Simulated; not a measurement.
# Cs2SeCl6, r2SCAN: a self-consistent calculation at fixed positions

Program: an electronic-structure code (development build), plane waves with its own PAW datasets. The cell is a known structure type with other elements put in, then strained and with its atoms displaced. It was generated, and needn't be a real material.

## Input

Lengths are in Å, energies in eV and positions fractional. Keys for the starting density, mixing and convergence are left out.

```yaml
crystal:
  lattice:
    - [-0.025771, 5.545633, 5.148551]
    - [4.918967, 0.078872, 5.043908]
    - [5.04087, 5.562892, -0.04303]
  atoms:
    - { symbol: Cs, position: [0.253175, 0.256487, 0.253604] }
    - { symbol: Cs, position: [0.733903, 0.778374, 0.730189] }
    - { symbol: Se, position: [0.987079, 0.997457, 0.038332] }
    - { symbol: Cl, position: [0.781255, 0.239472, 0.215052] }
    - { symbol: Cl, position: [0.245587, 0.755848, 0.202553] }
    - { symbol: Cl, position: [0.243257, 0.77691, 0.778988] }
    - { symbol: Cl, position: [0.775327, 0.216726, 0.719652] }
    - { symbol: Cl, position: [0.206407, 0.269464, 0.75659] }
    - { symbol: Cl, position: [0.778768, 0.74074, 0.228089] }
kpoints:
  mp_grid: { grid: [3, 3, 3], shift: [0.0, 0.5, 0.0] }
magnetization:
  spin_polarized: false
scf:
  occupations: { method: cold, width: 0.062 }
  lower_state_search: "off"
hamiltonian:
  pseudopotentials: { kind: paw }
  xc: r2scan
basis:
  ecutwfc: 500
```

## Result

- Free energy: -23361.9794 eV per cell, -2595.7755 eV per atom (its zero depends on the PAW datasets)
- Energy extrapolated to zero smearing: -23361.9794 eV per cell
- Valence electrons: 76
- k-points at the start of the run: 14
- Spin: not polarised

Electrons near each atom are the smooth valence density's integral over a sphere (radii in Å: Cs 1.40, Se 1.40, Cl 1.28). The spheres may overlap, only waves up to 11 Å⁻¹ are summed, and the values aren't ionic charges.

| Atom | Electrons |
|---|---|
| Cs 1 | 6.68 |
| Cs 2 | 6.69 |
| Se 3 | 14.97 |
| Cl 4 | 6.32 |
| Cl 5 | 6.18 |
| Cl 6 | 6.23 |
| Cl 7 | 6.15 |
| Cl 8 | 6.16 |
| Cl 9 | 6.17 |

Long-wave Fourier components of the smooth valence density, as the integral over the cell of the density times exp(-iG·r), in electrons:

| h k l | d, Å | Re | Im |
|---|---|---|---|
| 0 0 1 | 6.073 | 16.7 | -2.68 |
| 1 0 0 | 6.045 | 18.4 | 0.98 |
| 1 1 1 | 5.994 | 17.9 | -1.84 |
| 0 1 0 | 5.878 | 16.6 | 0.16 |
| 1 0 1 | 5.514 | 12.8 | -4.95 |
| 1 1 0 | 5.116 | 12.7 | 0.78 |
| 0 1 1 | 4.991 | 12.3 | 1.80 |
| 2 1 1 | 3.773 | 11.8 | -4.99 |
| 1 1 2 | 3.735 | 12.3 | -6.83 |
| 0 1 -1 | 3.728 | 11.0 | 3.20 |
| 1 -1 0 | 3.666 | 11.1 | 4.22 |
| 1 0 -1 | 3.626 | 11.1 | 1.75 |
| 1 2 1 | 3.521 | 10.7 | 1.47 |
| 2 1 2 | 3.288 | 11.7 | -4.19 |

This state isn't known to be the ground state.
